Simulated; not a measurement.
# I3CsGe, r2SCAN with spin-orbit coupling: a self-consistent calculation at fixed positions

Program: an electronic-structure code (development build), plane waves with its own PAW datasets. The cell is strained, with displaced atoms. It was generated, and needn't be a real material.

## Input

Lengths are in Å, energies in eV and positions fractional. Keys for the starting density, mixing and convergence are left out.

```yaml
crystal:
  lattice:
    - [4.170553, 2.443591, 3.632654]
    - [-4.074962, 2.375231, 3.566335]
    - [-0.011406, -4.774515, 3.56926]
  atoms:
    - { symbol: I, position: [0.47819, 0.946077, 0.513454] }
    - { symbol: I, position: [0.507129, 0.469272, 0.021588] }
    - { symbol: I, position: [0.959161, 0.556543, 0.503017] }
    - { symbol: Cs, position: [0.016151, 0.992503, 0.968217] }
    - { symbol: Ge, position: [0.578489, 0.528049, 0.502499] }
kpoints:
  mp_grid: { grid: [3, 3, 3], shift: [0.5, 0.0, 0.5] }
magnetization:
  noncollinear: true
  spin_orbit: true
scf:
  occupations: { method: fermi_dirac }
hamiltonian:
  pseudopotentials: { kind: paw_fr }
  xc: r2scan
basis:
  ecutwfc: 500
```

## Result

- Free energy: -32524.8846 eV per cell, -6504.9769 eV per atom (its zero depends on the PAW datasets)
- Energy extrapolated to zero smearing: -32524.8843 eV per cell
- Valence electrons: 74
- k-points at the start of the run: 14
- Spin: spinor wavefunctions, with every site's spin moment under 0.01 μB

Electrons near each atom are the smooth valence density's integral over a sphere (radii in Å: I 1.40, Cs 1.40, Ge 1.40). The spheres may overlap, only waves up to 11 Å⁻¹ are summed, and the values aren't ionic charges.

| Atom | Electrons |
|---|---|
| I 1 | 15.18 |
| I 2 | 15.11 |
| I 3 | 15.26 |
| Cs 4 | 6.67 |
| Ge 5 | 13.00 |

Long-wave Fourier components of the smooth valence density, as its integral over the cell times exp(-iG·r), in electrons:

| h k l | d, Å | Re | Im |
|---|---|---|---|
| 1 0 0 | 6.036 | -19.7 | 7.57 |
| 0 0 1 | 5.953 | -20.7 | 1.01 |
| 0 1 0 | 5.902 | -20.0 | 9.56 |
| 1 1 0 | 4.325 | 2.36 | -9.97 |
| 1 0 1 | 4.310 | 2.45 | -5.03 |
| 0 1 1 | 4.275 | 2.47 | -9.58 |
| 1 0 -1 | 4.171 | 2.04 | -8.37 |
| 1 -1 0 | 4.122 | 4.87 | -11.9 |
| 0 1 -1 | 4.112 | 4.10 | -15.9 |
| 1 1 1 | 3.589 | 29.7 | 10.4 |
| 1 1 -1 | 3.415 | 26.9 | 13.5 |
| 1 -1 -1 | 3.397 | 24.9 | 5.92 |
| 1 -1 1 | 3.381 | 24.3 | 2.57 |
| 2 0 0 | 3.018 | 37.1 | -1.73 |

This state isn't known to be the ground state.
